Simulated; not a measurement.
# BiSn3B, a composed functional: a self-consistent calculation at fixed positions

Program: an electronic-structure code (development build), plane waves with its own PAW datasets. The cell is a known structure type with other elements put in, at an estimated volume. It was generated, and needn't be a real material.

## Input

Lengths are in Å, energies in eV and positions fractional. Keys for the starting density, mixing and convergence are left out.

```yaml
crystal:
  lattice:
    - [4.87145, 0.0, 0.0]
    - [0.0, 4.87145, 0.0]
    - [0.0, 0.0, 4.87145]
  atoms:
    - { symbol: Bi, position: [0.0, 0.0, 0.0] }
    - { symbol: Sn, position: [0.0, 0.5, 0.5] }
    - { symbol: Sn, position: [0.5, 0.0, 0.5] }
    - { symbol: Sn, position: [0.5, 0.5, 0.0] }
    - { symbol: B, position: [0.5, 0.5, 0.5] }
kpoints:
  mp_grid: { grid: [2, 2, 2], shift: [0, 0, 0] }
magnetization:
  spin_polarized: false
scf:
  occupations: { method: cold, width: 0.0139 }
hamiltonian:
  pseudopotentials: { kind: paw }
  xc: { exchange: pbe, correlation: pbe, exx: { coeff: 0.057 } }
basis:
  ecutwfc: 420
```

## Result

The hybrid ran on the mesh above. Its free energy and density were then corrected to a 4×4×4 mesh, by adding the change that a PBE run showed between the two meshes.

- Free energy: -30625.0108 eV per cell, -6125.0022 eV per atom (its zero depends on the PAW datasets)
- Valence electrons: 60
- k-points at the start of the run: 4
- Spin: not polarised

Electrons near each atom are the smooth valence density's integral over a sphere (radii in Å: Bi 1.40, Sn 1.40, B 1.15). The spheres may overlap, only waves up to 11 Å⁻¹ are summed, and the values aren't ionic charges.

| Atom | Electrons |
|---|---|
| Bi 1 | 12.82 |
| Sn 2 | 12.18 |
| Sn 3 | 12.18 |
| Sn 4 | 12.18 |
| B 5 | 2.68 |

Long-wave Fourier components of the smooth valence density, as its integral over the cell times exp(-iG·r), in electrons:

| h k l | d, Å | Re | Im |
|---|---|---|---|
| 0 0 1 | 4.871 | -1.80 | 0.00 |
| 0 1 0 | 4.871 | -1.80 | 0.00 |
| 1 0 0 | 4.871 | -1.80 | 0.00 |
| 0 1 1 | 3.445 | 1.68 | 0.00 |
| 0 1 -1 | 3.445 | 1.68 | 0.00 |
| 1 0 1 | 3.445 | 1.68 | 0.00 |
| 1 0 -1 | 3.445 | 1.68 | 0.00 |
| 1 1 0 | 3.445 | 1.68 | 0.00 |
| 1 -1 0 | 3.445 | 1.68 | 0.00 |
| 1 1 1 | 2.812 | 29.0 | 0.00 |
| 1 1 -1 | 2.812 | 29.0 | 0.00 |
| 1 -1 1 | 2.812 | 29.0 | 0.00 |
| 1 -1 -1 | 2.812 | 29.0 | 0.00 |
| 0 0 2 | 2.436 | 26.8 | 0.00 |

This state isn't known to be the ground state.
